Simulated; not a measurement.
# Bi2O4BrEr, PBE: a self-consistent calculation at fixed positions

Program: an electronic-structure code (development build), plane waves with its own PAW datasets. The cell is strained, with displaced atoms. It was generated, and needn't be a real material.

## Input

Lengths are in Å, energies in eV and positions fractional. Keys for the starting density, mixing and convergence are left out.

```yaml
crystal:
  lattice:
    - [3.80954, -0.009708, 0.008877]
    - [-0.009708, 3.872366, 0.029941]
    - [0.021025, 0.070916, 9.143798]
  atoms:
    - { symbol: Bi, position: [0.539967, 0.505055, 0.717748] }
    - { symbol: Bi, position: [0.473745, 0.497209, 0.252114] }
    - { symbol: O, position: [0.497379, 0.012766, 0.839229] }
    - { symbol: O, position: [0.996245, 0.466407, 0.853674] }
    - { symbol: O, position: [0.436432, 0.053172, 0.125977] }
    - { symbol: O, position: [0.0334, 0.458542, 0.162681] }
    - { symbol: Br, position: [0.989831, 0.030131, 0.502723] }
    - { symbol: Er, position: [0.002972, 0.971577, 0.008478] }
kpoints:
  mp_grid: { grid: [5, 5, 2], shift: [0.0, 0.5, 0.0] }
magnetization:
  spin_polarized: false
scf:
  occupations: { method: fermi_dirac }
  lower_state_search: "off"
hamiltonian:
  pseudopotentials: { kind: paw }
  xc: pbe
basis:
  ecutwfc: 420
```

## Result

- Free energy: -41934.2125 eV per cell, -5241.7766 eV per atom (its zero depends on the PAW datasets)
- Energy extrapolated to zero smearing: -41933.9182 eV per cell
- Valence electrons: 83
- k-points at the start of the run: 26
- Spin: not polarised

Electrons near each atom are the smooth valence density's integral over a sphere (radii in Å: Bi 1.40, O 0.95, Br 1.40, Er 1.40). The spheres may overlap, only waves up to 11 Å⁻¹ are summed, and the values aren't ionic charges.

| Atom | Electrons |
|---|---|
| Bi 1 | 12.75 |
| Bi 2 | 13.13 |
| O 3 | 5.65 |
| O 4 | 5.66 |
| O 5 | 5.79 |
| O 6 | 5.85 |
| Br 7 | 6.08 |
| Er 8 | 20.19 |

Long-wave Fourier components of the smooth valence density, as its integral over the cell times exp(-iG·r), in electrons:

| h k l | d, Å | Re | Im |
|---|---|---|---|
| 0 0 1 | 9.143 | 25.2 | -0.76 |
| 0 0 2 | 4.572 | -4.54 | -6.09 |
| 0 1 0 | 3.872 | 1.01 | -2.14 |
| 1 0 0 | 3.809 | 2.09 | -2.20 |
| 0 1 1 | 3.585 | 13.3 | 1.38 |
| 0 1 -1 | 3.546 | 15.9 | 0.28 |
| 1 0 1 | 3.522 | 8.00 | -4.43 |
| 1 0 -1 | 3.511 | 19.8 | -1.24 |
| 0 0 3 | 3.048 | -0.16 | -2.01 |
| 0 1 2 | 2.978 | 32.1 | 3.48 |
| 1 0 2 | 2.933 | 28.3 | 1.48 |
| 0 1 -2 | 2.932 | 33.5 | 2.18 |
| 1 0 -2 | 2.920 | 31.9 | -1.74 |
| 1 -1 0 | 2.723 | 14.1 | -3.11 |

This state isn't known to be the ground state.
